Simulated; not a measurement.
# Te2Ce4O4, PBE: a self-consistent calculation at fixed positions

Program: an electronic-structure code (development build), plane waves with its own PAW datasets. The cell is strained, with displaced atoms. It was generated, and needn't be a real material.

## Input

Lengths are in Å, energies in eV and positions fractional. Keys for the starting density, mixing and convergence are left out.

```yaml
crystal:
  lattice:
    - [-2.065468, 2.04422, 6.496042]
    - [4.105362, -0.001503, -0.007593]
    - [-0.003005, 8.18756, -0.004317]
  atoms:
    - { symbol: Te, position: [0.998492, 0.999669, 0.999911] }
    - { symbol: Te, position: [0.00045, 0.998035, 0.502909] }
    - { symbol: Ce, position: [0.684402, 0.340976, 0.329553] }
    - { symbol: Ce, position: [0.698079, 0.351745, 0.818921] }
    - { symbol: Ce, position: [0.310951, 0.65119, 0.17375] }
    - { symbol: Ce, position: [0.302803, 0.650583, 0.681772] }
    - { symbol: O, position: [0.497131, 0.755553, 0.870503] }
    - { symbol: O, position: [0.496826, 0.753524, 0.37538] }
    - { symbol: O, position: [0.491897, 0.247438, 0.629869] }
    - { symbol: O, position: [0.497611, 0.248574, 0.123392] }
kpoints:
  mp_grid: { grid: [3, 5, 3], shift: [0.5, 0.5, 0.0] }
magnetization:
  spin_polarized: false
scf:
  occupations: { method: cold, width: 0.0272 }
  lower_state_search: "off"
hamiltonian:
  pseudopotentials: { kind: paw }
  xc: pbe
basis:
  ecutwfc: 420
```

## Result

- Free energy: -42549.5449 eV per cell, -4254.9545 eV per atom (its zero depends on the PAW datasets)
- Energy extrapolated to zero smearing: -42549.5419 eV per cell
- Valence electrons: 104
- k-points at the start of the run: 23
- Spin: not polarised

Electrons near each atom are the smooth valence density's integral over a sphere (radii in Å: Te 1.40, Ce 1.40, O 0.95). The spheres may overlap, only waves up to 11 Å⁻¹ are summed, and the values aren't ionic charges.

| Atom | Electrons |
|---|---|
| Te 1 | 14.18 |
| Te 2 | 14.18 |
| Ce 3 | 9.32 |
| Ce 4 | 9.31 |
| Ce 5 | 9.33 |
| Ce 6 | 9.34 |
| O 7 | 5.67 |
| O 8 | 5.67 |
| O 9 | 5.67 |
| O 10 | 5.66 |

Long-wave Fourier components of the smooth valence density, as the integral over the cell of the density times exp(-iG·r), in electrons:

| h k l | d, Å | Re | Im |
|---|---|---|---|
| 0 0 1 | 7.811 | -0.10 | 1.11 |
| 1 0 0 | 6.493 | -8.06 | -0.59 |
| 1 0 1 | 5.946 | 0.12 | 0.48 |
| 1 0 -1 | 4.388 | 0.11 | -0.96 |
| 1 -1 0 | 3.919 | 8.06 | -0.06 |
| 0 1 0 | 3.910 | 8.32 | 0.04 |
| 0 0 2 | 3.906 | 6.66 | -0.22 |
| 1 0 2 | 3.903 | 9.48 | -0.22 |
| 1 -1 1 | 3.636 | 0.15 | 0.40 |
| 0 1 1 | 3.631 | -0.20 | 0.03 |
| 1 -1 -1 | 3.383 | -0.17 | 0.75 |
| 2 0 1 | 3.378 | -0.48 | 0.21 |
| 0 1 -1 | 3.376 | 0.05 | 0.42 |
| 2 0 0 | 3.247 | 23.6 | 0.96 |

This state isn't known to be the ground state. Spin polarisation was switched off, and a magnetic state may lie much lower.
